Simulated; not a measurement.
# Se8Si4, r2SCAN: a self-consistent calculation at fixed positions

Program: an electronic-structure code (development build), plane waves with its own PAW datasets. The cell is strained, with displaced atoms. It was generated, and needn't be a real material.

## Input

Lengths are in Å, energies in eV and positions fractional. Keys for the starting density, mixing and convergence are left out.

```yaml
crystal:
  lattice:
    - [-3.054817, 2.874836, 5.038284]
    - [5.997143, -0.08721, -0.018033]
    - [2.888208, 8.446675, -5.03627]
  atoms:
    - { symbol: Se, position: [0.090598, 0.109483, 0.100429] }
    - { symbol: Se, position: [0.618116, 0.129294, 0.601529] }
    - { symbol: Se, position: [0.403471, 0.884838, 0.382694] }
    - { symbol: Se, position: [0.918679, 0.902726, 0.897443] }
    - { symbol: Se, position: [0.151795, 0.591303, 0.14623] }
    - { symbol: Se, position: [0.659987, 0.620981, 0.647128] }
    - { symbol: Se, position: [0.332611, 0.361352, 0.346246] }
    - { symbol: Se, position: [0.849519, 0.378036, 0.851844] }
    - { symbol: Si, position: [0.380489, 0.272151, 0.877966] }
    - { symbol: Si, position: [0.887074, 0.24971, 0.368231] }
    - { symbol: Si, position: [0.125224, 0.758083, 0.612989] }
    - { symbol: Si, position: [0.627489, 0.775527, 0.122744] }
kpoints:
  mp_grid: { grid: [3, 4, 2], shift: [0.5, 0.0, 0.0] }
magnetization:
  spin_polarized: false
scf:
  occupations: { method: fermi_dirac }
  lower_state_search: "off"
hamiltonian:
  pseudopotentials: { kind: paw }
  xc: r2scan
basis:
  ecutwfc: 500
```

## Result

- Free energy: -46370.8412 eV per cell, -3864.2368 eV per atom (its zero depends on the PAW datasets)
- Energy extrapolated to zero smearing: -46370.6799 eV per cell
- Valence electrons: 144
- k-points at the start of the run: 14
- Spin: not polarised

Electrons near each atom are the smooth valence density's integral over a sphere (radii in Å: Se 1.40, Si 1.40). The spheres may overlap, only waves up to 11 Å⁻¹ are summed, and the values aren't ionic charges.

| Atom | Electrons |
|---|---|
| Se 1 | 14.85 |
| Se 2 | 14.72 |
| Se 3 | 14.74 |
| Se 4 | 14.81 |
| Se 5 | 14.83 |
| Se 6 | 14.76 |
| Se 7 | 14.81 |
| Se 8 | 14.75 |
| Si 9 | 2.62 |
| Si 10 | 2.67 |
| Si 11 | 2.59 |
| Si 12 | 2.63 |

Long-wave Fourier components of the smooth valence density, as the integral over the cell of the density times exp(-iG·r), in electrons:

| h k l | d, Å | Re | Im |
|---|---|---|---|
| 0 0 1 | 9.863 | 1.46 | -1.57 |
| 1 0 0 | 5.769 | 4.13 | 0.35 |
| 1 -1 0 | 5.189 | 0.60 | 3.17 |
| 1 -1 -1 | 5.163 | -2.79 | 2.03 |
| 0 1 0 | 5.136 | 1.53 | -4.84 |
| 0 1 1 | 5.060 | -0.08 | -1.23 |
| 1 0 -1 | 5.029 | 99.5 | -3.82 |
| 1 0 1 | 4.932 | -3.09 | -0.84 |
| 0 0 2 | 4.931 | -2.55 | 0.22 |
| 0 1 -1 | 4.177 | 0.82 | 0.08 |
| 1 -1 1 | 4.177 | 31.4 | 2.51 |
| 1 -1 -2 | 4.136 | -0.46 | -0.17 |
| 0 1 2 | 4.056 | 27.9 | 3.69 |
| 1 0 -2 | 3.790 | -1.15 | 2.10 |

This state isn't known to be the ground state.
